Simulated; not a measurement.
# Ta4Se8Ga, r2SCAN: a self-consistent calculation at fixed positions

Program: an electronic-structure code (development build), plane waves with its own PAW datasets. The cell is strained, with displaced atoms. It was generated, and needn't be a real material.

## Input

Lengths are in Å, energies in eV and positions fractional. Keys for the starting density, mixing and convergence are left out.

```yaml
crystal:
  lattice:
    - [0.031859, 5.122181, 5.05284]
    - [5.140861, 0.08526, 4.999439]
    - [5.2121, 5.140018, 0.014021]
  atoms:
    - { symbol: Ta, position: [0.61547, 0.650596, 0.534357] }
    - { symbol: Ta, position: [0.237292, 0.563388, 0.599999] }
    - { symbol: Ta, position: [0.643725, 0.615071, 0.17596] }
    - { symbol: Ta, position: [0.597692, 0.148704, 0.620999] }
    - { symbol: Se, position: [0.855765, 0.891267, 0.884198] }
    - { symbol: Se, position: [0.432308, 0.880788, 0.810815] }
    - { symbol: Se, position: [0.843068, 0.872272, 0.412292] }
    - { symbol: Se, position: [0.864691, 0.396459, 0.822803] }
    - { symbol: Se, position: [0.362489, 0.327748, 0.382761] }
    - { symbol: Se, position: [0.937916, 0.360405, 0.332699] }
    - { symbol: Se, position: [0.375194, 0.380494, 0.928891] }
    - { symbol: Se, position: [0.356252, 0.941139, 0.310192] }
    - { symbol: Ga, position: [0.994434, 0.010892, 0.027097] }
kpoints:
  mp_grid: { grid: [3, 3, 3], shift: [0.5, 0.0, 0.5] }
magnetization:
  spin_polarized: false
scf:
  occupations: { method: fermi_dirac }
  lower_state_search: "off"
hamiltonian:
  pseudopotentials: { kind: paw }
  xc: r2scan
basis:
  ecutwfc: 500
```

## Result

- Free energy: -87398.3570 eV per cell, -6722.9505 eV per atom (its zero depends on the PAW datasets)
- Energy extrapolated to zero smearing: -87398.2742 eV per cell
- Valence electrons: 193
- k-points at the start of the run: 14
- Spin: not polarised

Electrons near each atom are the smooth valence density's integral over a sphere (radii in Å: Ta 1.40, Se 1.40, Ga 1.40). The spheres may overlap, only waves up to 11 Å⁻¹ are summed, and the values aren't ionic charges.

| Atom | Electrons |
|---|---|
| Ta 1 | 11.53 |
| Ta 2 | 11.28 |
| Ta 3 | 11.42 |
| Ta 4 | 11.59 |
| Se 5 | 15.32 |
| Se 6 | 15.51 |
| Se 7 | 15.50 |
| Se 8 | 15.21 |
| Se 9 | 15.30 |
| Se 10 | 15.32 |
| Se 11 | 15.14 |
| Se 12 | 15.33 |
| Ga 13 | 12.28 |

Long-wave Fourier components of the smooth valence density, as its integral over the cell times exp(-iG·r), in electrons:

| h k l | d, Å | Re | Im |
|---|---|---|---|
| 1 1 1 | 5.926 | -2.04 | -1.25 |
| 0 0 1 | 5.903 | -10.6 | 3.38 |
| 1 0 0 | 5.878 | -12.9 | 12.5 |
| 0 1 0 | 5.795 | 0.89 | 2.50 |
| 0 1 1 | 5.160 | 7.53 | -1.62 |
| 1 0 1 | 5.087 | 8.76 | -3.73 |
| 1 1 0 | 5.019 | -9.69 | 0.18 |
| 1 1 2 | 3.660 | 14.1 | 24.5 |
| 1 0 -1 | 3.612 | 18.0 | 7.53 |
| 2 1 1 | 3.597 | 13.3 | 6.24 |
| 1 -1 0 | 3.587 | 17.3 | 9.52 |
| 1 2 1 | 3.583 | 11.1 | -12.7 |
| 0 1 -1 | 3.549 | 12.1 | -0.11 |
| 0 1 2 | 3.120 | 9.63 | 9.12 |

This state isn't known to be the ground state.
